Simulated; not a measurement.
# Ir6Sm2Ge3, a composed functional +U: a self-consistent calculation at fixed positions

Program: an electronic-structure code (development build), plane waves with its own PAW datasets. The cell is a known structure type with other elements put in, then strained and with its atoms displaced. It was generated, and needn't be a real material.

## Input

Lengths are in Å, energies in eV and positions fractional. Keys for the starting density, mixing and convergence are left out.

```yaml
crystal:
  lattice:
    - [7.65945, -0.086939, -0.042321]
    - [-3.905016, 6.742571, -0.035707]
    - [-0.022528, -0.034954, 4.085412]
  atoms:
    - { symbol: Ir, position: [0.259369, 0.022399, 0.964158] }
    - { symbol: Ir, position: [0.7706, 0.792045, 0.07263] }
    - { symbol: Ir, position: [0.010046, 0.20044, 0.052203] }
    - { symbol: Sm, position: [0.324867, 0.692677, 0.036387] }
    - { symbol: Sm, position: [0.669873, 0.332449, 0.020496] }
    - { symbol: Ge, position: [0.407797, 0.032717, 0.542159] }
    - { symbol: Ge, position: [0.617442, 0.56195, 0.481678] }
    - { symbol: Ge, position: [0.962707, 0.358938, 0.388498] }
    - { symbol: Ir, position: [0.702138, 0.015501, 0.544218] }
    - { symbol: Ir, position: [0.306705, 0.30948, 0.481786] }
    - { symbol: Ir, position: [0.990728, 0.720632, 0.481265] }
kpoints:
  mp_grid: { grid: [3, 3, 5], shift: [0.5, 0.0, 0.5] }
magnetization:
  spin_polarized: false
scf:
  occupations: { method: fermi_dirac }
hamiltonian:
  pseudopotentials: { kind: paw }
  xc: { exchange: r2scan, correlation: pbesol }
  hubbard:
    projectors: all-electron-ortho-atomic
    sites: [{ species: Sm, l: f, u_eff: 2.67 }]
basis:
  ecutwfc: 500
```

## Result

- Free energy: -101222.1424 eV per cell, -9202.0129 eV per atom (its zero depends on the PAW datasets)
- Energy extrapolated to zero smearing: -101221.9513 eV per cell
- Valence electrons: 176
- k-points at the start of the run: 23
- Spin: not polarised

Electrons near each atom are the smooth valence density's integral over a sphere (radii in Å: Ir 1.40, Sm 1.40, Ge 1.40). The spheres may overlap, only waves up to 11 Å⁻¹ are summed, and the values aren't ionic charges.

| Atom | Electrons |
|---|---|
| Ir 1 | 16.38 |
| Ir 2 | 15.97 |
| Ir 3 | 16.37 |
| Sm 4 | 13.76 |
| Sm 5 | 13.94 |
| Ge 6 | 14.11 |
| Ge 7 | 13.78 |
| Ge 8 | 14.08 |
| Ir 9 | 16.01 |
| Ir 10 | 16.10 |
| Ir 11 | 15.85 |

Eigenvalues of the Hubbard occupation matrices (for one spin):

- Sm 4 4f: 0.00 0.01 0.01 0.01 0.88 0.96 0.97
- Sm 5 4f: 0.01 0.01 0.01 0.01 0.89 0.94 0.96

Long-wave Fourier components of the smooth valence density, as its integral over the cell times exp(-iG·r), in electrons:

| h k l | d, Å | Re | Im |
|---|---|---|---|
| 1 -1 0 | 6.714 | 5.49 | -7.04 |
| 0 1 0 | 6.697 | 11.3 | -9.37 |
| 1 0 0 | 6.584 | 0.88 | 4.49 |
| 0 0 1 | 4.085 | -10.1 | -15.9 |
| 1 -2 0 | 3.896 | -20.5 | -6.61 |
| 2 -1 0 | 3.829 | -13.3 | 18.6 |
| 1 1 0 | 3.819 | -14.2 | -12.2 |
| 0 1 -1 | 3.514 | 9.89 | -10.2 |
| 1 0 -1 | 3.500 | 0.25 | 7.17 |
| 1 -1 -1 | 3.492 | -7.42 | 9.86 |
| 1 -1 1 | 3.488 | 10.1 | 1.83 |
| 0 1 1 | 3.461 | 7.61 | 16.8 |
| 1 0 1 | 3.443 | 12.6 | -18.1 |
| 2 -2 0 | 3.357 | -10.3 | -3.32 |

This state isn't known to be the ground state.
